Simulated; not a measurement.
# As4Se4I4, a composed functional: a self-consistent calculation at fixed positions

Program: an electronic-structure code (development build), plane waves with its own PAW datasets. The cell is a known structure type with other elements put in, at an estimated volume. It was generated, and needn't be a real material.

## Input

Lengths are in Å, energies in eV and positions fractional. Keys for the starting density, mixing and convergence are left out.

```yaml
crystal:
  lattice:
    - [8.477825, 0.0, 0.0]
    - [0.0, 4.022532, 0.0]
    - [0.0, 0.0, 10.148438]
  atoms:
    - { symbol: As, position: [0.1183, 0.25, 0.1285] }
    - { symbol: As, position: [0.3817, 0.75, 0.6285] }
    - { symbol: As, position: [0.6183, 0.25, 0.3715] }
    - { symbol: As, position: [0.8817, 0.75, 0.8715] }
    - { symbol: Se, position: [0.8346, 0.25, 0.0482] }
    - { symbol: Se, position: [0.6654, 0.75, 0.5482] }
    - { symbol: Se, position: [0.3346, 0.25, 0.4518] }
    - { symbol: Se, position: [0.1654, 0.75, 0.9518] }
    - { symbol: I, position: [0.5156, 0.25, 0.8265] }
    - { symbol: I, position: [0.9844, 0.75, 0.3265] }
    - { symbol: I, position: [0.0156, 0.25, 0.6735] }
    - { symbol: I, position: [0.4844, 0.75, 0.1735] }
kpoints:
  mp_grid: { grid: [2, 5, 2], shift: [0.0, 0.5, 0.0] }
magnetization:
  spin_polarized: false
scf:
  occupations: { method: methfessel_paxton, width: 0.0486 }
  lower_state_search: "off"
hamiltonian:
  pseudopotentials: { kind: paw }
  xc: { exchange: { pbe: 0.76, rpbe: 0.24 }, correlation: pbe }
basis:
  ecutwfc: 420
```

## Result

- Free energy: -71374.0278 eV per cell, -5947.8356 eV per atom (its zero depends on the PAW datasets)
- Energy extrapolated to zero smearing: -71374.0278 eV per cell
- Valence electrons: 192
- k-points at the start of the run: 12
- Spin: not polarised

Electrons near each atom are the smooth valence density's integral over a sphere (radii in Å: As 1.40, Se 1.40, I 1.40). The spheres may overlap, only waves up to 11 Å⁻¹ are summed, and the values aren't ionic charges.

| Atom | Electrons |
|---|---|
| As 1 | 13.66 |
| As 2 | 13.66 |
| As 3 | 13.66 |
| As 4 | 13.66 |
| Se 5 | 14.85 |
| Se 6 | 14.85 |
| Se 7 | 14.85 |
| Se 8 | 14.85 |
| I 9 | 15.04 |
| I 10 | 15.04 |
| I 11 | 15.04 |
| I 12 | 15.04 |

Long-wave Fourier components of the smooth valence density, as the integral over the cell of the density times exp(-iG·r), in electrons:

| h k l | d, Å | Re | Im |
|---|---|---|---|
| 1 0 1 | 6.506 | 27.9 | 0.00 |
| 1 0 -1 | 6.506 | 27.9 | 0.00 |
| 0 0 2 | 5.074 | 11.0 | 0.00 |
| 1 0 2 | 4.354 | -10.9 | 0.00 |
| 1 0 -2 | 4.354 | 10.9 | 0.00 |
| 2 0 0 | 4.239 | 29.1 | 0.00 |
| 2 0 1 | 3.911 | -11.5 | 0.00 |
| 2 0 -1 | 3.911 | 11.5 | 0.00 |
| 0 1 1 | 3.740 | -4.71 | 0.00 |
| 0 1 -1 | 3.740 | 4.71 | 0.00 |
| 1 1 1 | 3.421 | 20.4 | 0.00 |
| 1 1 -1 | 3.421 | 20.4 | 0.00 |
| 1 -1 1 | 3.421 | -20.4 | 0.00 |
| 1 -1 -1 | 3.421 | -20.4 | 0.00 |

This state isn't known to be the ground state.
